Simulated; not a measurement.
# OH2, ωPBEh: a self-consistent calculation at fixed positions

Program: an electronic-structure code (development build), plane waves with its own PAW datasets. The system is an isolated atom, molecule or cluster in a periodic box.

## Input

Lengths are in Å, energies in eV and positions fractional. Keys for the starting density, mixing and convergence are left out.

```yaml
crystal:
  lattice:
    - [9.360109, 0.0, 0.0]
    - [0.0, 10.287118, 0.0]
    - [0.0, 0.0, 9.518422]
  atoms:
    - { symbol: O, position: [0.472874279, 0.519962659, 0.465009268] }
    - { symbol: H, position: [0.510114554, 0.430261887, 0.47760802] }
    - { symbol: H, position: [0.527125721, 0.569738113, 0.534990732] }
kpoints:
  mp_grid: { grid: [1, 1, 1], shift: [0, 0, 0] }
magnetization:
  spin_polarized: false
scf:
  occupations: { method: fermi_dirac, width: 0.0612 }
hamiltonian:
  pseudopotentials: { kind: paw }
  xc: wpbeh
basis:
  ecutwfc: 420
```

## Result

- Free energy: -599.3411 eV per cell, -199.7804 eV per atom (its zero depends on the PAW datasets)
- Valence electrons: 8
- k-points at the start of the run: 1
- Spin: not polarised

Electrons near each atom are the smooth valence density's integral over a sphere (radii in Å: O 0.95, H 0.66). The spheres may overlap, only waves up to 11 Å⁻¹ are summed, and the values aren't ionic charges.

| Atom | Electrons |
|---|---|
| O 1 | 5.94 |
| H 2 | 0.99 |
| H 3 | 1.02 |

Long-wave Fourier components of the smooth valence density, as its integral over the cell times exp(-iG·r), in electrons:

| h k l | d, Å | Re | Im |
|---|---|---|---|
| 0 1 0 | 10.287 | -7.58 | 0.80 |
| 0 0 1 | 9.518 | -7.50 | -1.34 |
| 1 0 0 | 9.360 | -7.56 | -0.93 |
| 0 1 1 | 6.987 | 7.21 | 0.54 |
| 0 1 -1 | 6.987 | 7.02 | -2.04 |
| 1 1 0 | 6.923 | 7.27 | 0.14 |
| 1 -1 0 | 6.923 | 7.07 | 1.66 |
| 1 0 1 | 6.674 | 6.89 | 2.14 |
| 1 0 -1 | 6.674 | 7.32 | -0.40 |
| 1 1 1 | 5.599 | -6.72 | -1.40 |
| 1 1 -1 | 5.599 | -6.95 | 1.11 |
| 1 -1 1 | 5.599 | -6.35 | -2.74 |
| 1 -1 -1 | 5.599 | -6.94 | -0.37 |
| 0 2 0 | 5.144 | 6.47 | -1.45 |

This state isn't known to be the ground state.
